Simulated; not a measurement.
# CoS4Mo2, r2SCAN +U: a self-consistent calculation at fixed positions

Program: an electronic-structure code (development build), plane waves with its own PAW datasets. The cell matches entry 2106827 of the Crystallography Open Database, at 1.026 times its volume per atom.

## Input

Lengths are in Å, energies in eV and positions fractional. Keys for the starting density, mixing and convergence are left out.

```yaml
crystal:
  lattice:
    - [6.60115143, 1.65243092, 0.0]
    - [6.60115143, -1.65243092, 0.0]
    - [2.87505836, 0.0, -5.2060096]
  atoms:
    - { symbol: Co, position: [0.0, 0.0, 0.0] }
    - { symbol: S, position: [0.3622, 0.3622, 0.2984] }
    - { symbol: S, position: [0.6378, 0.6378, 0.7016] }
    - { symbol: S, position: [0.1045, 0.1045, 0.2321] }
    - { symbol: S, position: [0.8955, 0.8955, 0.7679] }
    - { symbol: Mo, position: [0.2569, 0.2569, 0.7957] }
    - { symbol: Mo, position: [0.7431, 0.7431, 0.2043] }
kpoints:
  mp_grid: { grid: [6, 6, 4], shift: [0.0, 0.0, 0.5] }
magnetization:
  spin_polarized: true
scf:
  occupations: { method: fermi_dirac }
hamiltonian:
  pseudopotentials: { kind: paw }
  xc: r2scan
  hubbard:
    projectors: all-electron-ortho-atomic
    sites:
      - { species: Co, l: d, u_eff: 2.92 }
      - { species: Mo, l: d, u_eff: 3.1 }
basis:
  ecutwfc: 500
```

## Result

- Free energy: -18687.7553 eV per cell, -2669.6793 eV per atom (its zero depends on the PAW datasets)
- Energy extrapolated to zero smearing: -18687.7547 eV per cell
- Valence electrons: 69
- k-points at the start of the run: 72 (the crystal's symmetry wasn't imposed)
- Spin: collinear
- Total spin moment of the cell: about 3.0 μB

Electrons near each atom are the smooth valence density's integral over a sphere (radii in Å: Co 1.39, S 1.32, Mo 1.40). The spheres may overlap, only waves up to 11 Å⁻¹ are summed, and the values aren't ionic charges. The spin moments are the program's own, from other spheres that don't overlap.

| Atom | Electrons | Spin moment, μB |
|---|---|---|
| Co 1 | 16.42 | 2.50 |
| S 2 | 5.57 | 0.06 |
| S 3 | 5.57 | 0.10 |
| S 4 | 5.64 | 0.04 |
| S 5 | 5.64 | 0.03 |
| Mo 6 | 12.80 | 1.67 |
| Mo 7 | 12.79 | -1.54 |

Long-wave Fourier components of the smooth valence density, as its integral over the cell times exp(-iG·r), in electrons:

| h k l | d, Å | Re | Im |
|---|---|---|---|
| 1 1 0 | 5.779 | -6.89 | 0.00 |
| 1 1 1 | 5.368 | 7.36 | 0.00 |
| 0 0 1 | 5.206 | 19.7 | 0.00 |
| 2 2 1 | 3.290 | 16.9 | -0.01 |
| 1 1 -1 | 3.178 | 10.0 | 0.00 |
| 0 1 0 | 3.178 | 12.9 | 0.00 |
| 1 0 0 | 3.178 | 12.9 | 0.00 |
| 1 1 2 | 2.971 | 19.7 | -0.01 |
| 2 2 0 | 2.889 | 17.8 | 0.00 |
| 0 1 1 | 2.888 | 21.0 | 0.00 |
| 1 0 1 | 2.888 | 21.0 | 0.00 |
| 2 2 2 | 2.684 | 9.10 | 0.00 |
| 0 0 2 | 2.603 | -6.53 | 0.02 |
| 1 2 1 | 2.603 | -7.19 | 0.01 |

This state isn't known to be the ground state.
